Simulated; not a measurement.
# PtO3Ca2, PBE: a self-consistent calculation at fixed positions

Program: an electronic-structure code (development build), plane waves with its own PAW datasets. The cell is a known structure type with other elements put in, then strained and with its atoms displaced. It was generated, and needn't be a real material.

## Input

Lengths are in Å, energies in eV and positions fractional. Keys for the starting density, mixing and convergence are left out.

```yaml
crystal:
  lattice:
    - [2.51919, 2.378596, 0.022955]
    - [2.481152, -2.338257, 0.019275]
    - [1.494458, 0.004146, -10.838793]
  atoms:
    - { symbol: Pt, position: [0.697897, 0.70597, 0.496446] }
    - { symbol: O, position: [0.186355, 0.169957, 0.499863] }
    - { symbol: O, position: [0.842315, 0.817469, 0.326648] }
    - { symbol: Ca, position: [0.310787, 0.327967, 0.273239] }
    - { symbol: Ca, position: [0.188366, 0.182667, 0.714235] }
    - { symbol: O, position: [0.704704, 0.731839, 0.6639] }
kpoints:
  mp_grid: { grid: [5, 5, 2], shift: [0.0, 0.0, 0.0] }
magnetization:
  spin_polarized: false
scf:
  occupations: { method: fermi_dirac }
  lower_state_search: "off"
hamiltonian:
  pseudopotentials: { kind: paw }
  xc: pbe
basis:
  ecutwfc: 420
```

## Result

- Free energy: -17859.7798 eV per cell, -2976.6300 eV per atom (its zero depends on the PAW datasets)
- Energy extrapolated to zero smearing: -17859.7415 eV per cell
- Valence electrons: 56
- k-points at the start of the run: 26
- Spin: not polarised

Electrons near each atom are the smooth valence density's integral over a sphere (radii in Å: Pt 1.40, O 0.95, Ca 1.40). The spheres may overlap, only waves up to 11 Å⁻¹ are summed, and the values aren't ionic charges.

| Atom | Electrons |
|---|---|
| Pt 1 | 17.36 |
| O 2 | 5.49 |
| O 3 | 5.72 |
| Ca 4 | 8.47 |
| Ca 5 | 8.51 |
| O 6 | 5.76 |

Long-wave Fourier components of the smooth valence density, as its integral over the cell times exp(-iG·r), in electrons:

| h k l | d, Å | Re | Im |
|---|---|---|---|
| 0 0 1 | 10.851 | -32.4 | -0.70 |
| 0 0 2 | 5.426 | 0.15 | -0.82 |
| 0 0 3 | 3.617 | -0.33 | 0.86 |
| 1 0 0 | 3.445 | -0.69 | 4.23 |
| 0 1 0 | 3.390 | 0.08 | 5.45 |
| 1 0 1 | 3.371 | 1.04 | -7.85 |
| 0 1 1 | 3.321 | 0.33 | -6.41 |
| 1 0 -1 | 3.204 | 1.41 | -9.48 |
| 0 1 -1 | 3.157 | -0.01 | -12.0 |
| 1 0 2 | 3.032 | -2.97 | 13.0 |
| 0 1 2 | 2.997 | -1.86 | 11.3 |
| 1 0 -2 | 2.799 | -1.90 | 9.34 |
| 0 1 -2 | 2.767 | -0.47 | 10.3 |
| 0 0 4 | 2.713 | 17.9 | 1.68 |

This state isn't known to be the ground state.
